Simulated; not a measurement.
# MnTaBa2O6, r2SCAN +U: a self-consistent calculation at fixed positions

Program: an electronic-structure code (development build), plane waves with its own PAW datasets. The cell is a known structure type with other elements put in, at an estimated volume. It was generated, and needn't be a real material.

## Input

Lengths are in Å, energies in eV and positions fractional. Keys for the starting density, mixing and convergence are left out.

```yaml
crystal:
  lattice:
    - [0.0, 3.98838961, 3.98838961]
    - [3.98838961, 0.0, 3.98838961]
    - [3.98838961, 3.98838961, 0.0]
  atoms:
    - { symbol: Mn, position: [0.0, 0.0, 0.0], spin: 4.0 }
    - { symbol: Ta, position: [0.5, 0.5, 0.5] }
    - { symbol: Ba, position: [0.25, 0.25, 0.25] }
    - { symbol: Ba, position: [0.75, 0.75, 0.75] }
    - { symbol: O, position: [0.749474123, 0.250525877, 0.250525877] }
    - { symbol: O, position: [0.250525877, 0.749474123, 0.749474123] }
    - { symbol: O, position: [0.250525877, 0.749474123, 0.250525877] }
    - { symbol: O, position: [0.749474123, 0.250525877, 0.749474123] }
    - { symbol: O, position: [0.250525877, 0.250525877, 0.749474123] }
    - { symbol: O, position: [0.749474123, 0.749474123, 0.250525877] }
kpoints:
  mp_grid: { grid: [4, 4, 4], shift: [0.0, 0.0, 0.0] }
magnetization:
  spin_polarized: true
scf:
  occupations: { method: fermi_dirac, width: 0.0843 }
hamiltonian:
  pseudopotentials: { kind: paw }
  xc: r2scan
  hubbard:
    projectors: all-electron-ortho-atomic
    sites: [{ species: Mn, l: d, u_eff: 2.12 }]
basis:
  ecutwfc: 500
```

## Result

- Free energy: -29202.0014 eV per cell, -2920.2001 eV per atom (its zero depends on the PAW datasets)
- Energy extrapolated to zero smearing: -29201.9873 eV per cell
- Valence electrons: 84
- k-points at the start of the run: 36 (the crystal's symmetry wasn't imposed)
- Spin: collinear
- Total spin moment of the cell: about 4.0 μB

Electrons near each atom are the smooth valence density's integral over a sphere (radii in Å: Mn 1.40, Ta 1.40, Ba 1.40, O 0.95). The spheres may overlap, only waves up to 11 Å⁻¹ are summed, and the values aren't ionic charges. The spin moments are the program's own, from other spheres that don't overlap.

| Atom | Electrons | Spin moment, μB |
|---|---|---|
| Mn 1 | 14.94 | 3.47 |
| Ta 2 | 11.92 | 0.03 |
| Ba 3 | 7.45 | 0.00 |
| Ba 4 | 7.45 | 0.00 |
| O 5 | 5.79 | -0.03 |
| O 6 | 5.79 | -0.03 |
| O 7 | 5.80 | 0.01 |
| O 8 | 5.80 | 0.01 |
| O 9 | 5.80 | 0.01 |
| O 10 | 5.80 | 0.01 |

Eigenvalues of the Hubbard occupation matrices (spin up; spin down):

- Mn 1 3d: 0.56 0.90 0.99 0.99 0.99; 0.07 0.07 0.07 0.18 0.19

Long-wave Fourier components of the smooth valence density, as its integral over the cell times exp(-iG·r), in electrons:

| h k l | d, Å | Re | Im |
|---|---|---|---|
| 0 0 1 | 4.605 | 3.06 | 0.00 |
| 0 1 0 | 4.605 | 3.06 | 0.00 |
| 1 0 0 | 4.605 | 3.06 | 0.00 |
| 1 1 1 | 4.605 | 3.06 | 0.00 |
| 0 1 1 | 3.988 | 20.0 | 0.00 |
| 1 0 1 | 3.988 | 19.9 | 0.00 |
| 1 1 0 | 3.988 | 19.9 | 0.00 |
| 1 2 1 | 2.820 | 13.2 | 0.00 |
| 2 1 1 | 2.820 | 13.1 | 0.00 |
| 0 1 -1 | 2.820 | 13.1 | 0.00 |
| 1 0 -1 | 2.820 | 13.2 | 0.00 |
| 1 1 2 | 2.820 | 13.2 | 0.00 |
| 1 -1 0 | 2.820 | 13.2 | 0.00 |
| 0 1 2 | 2.405 | 4.06 | 0.00 |

This state isn't known to be the ground state.
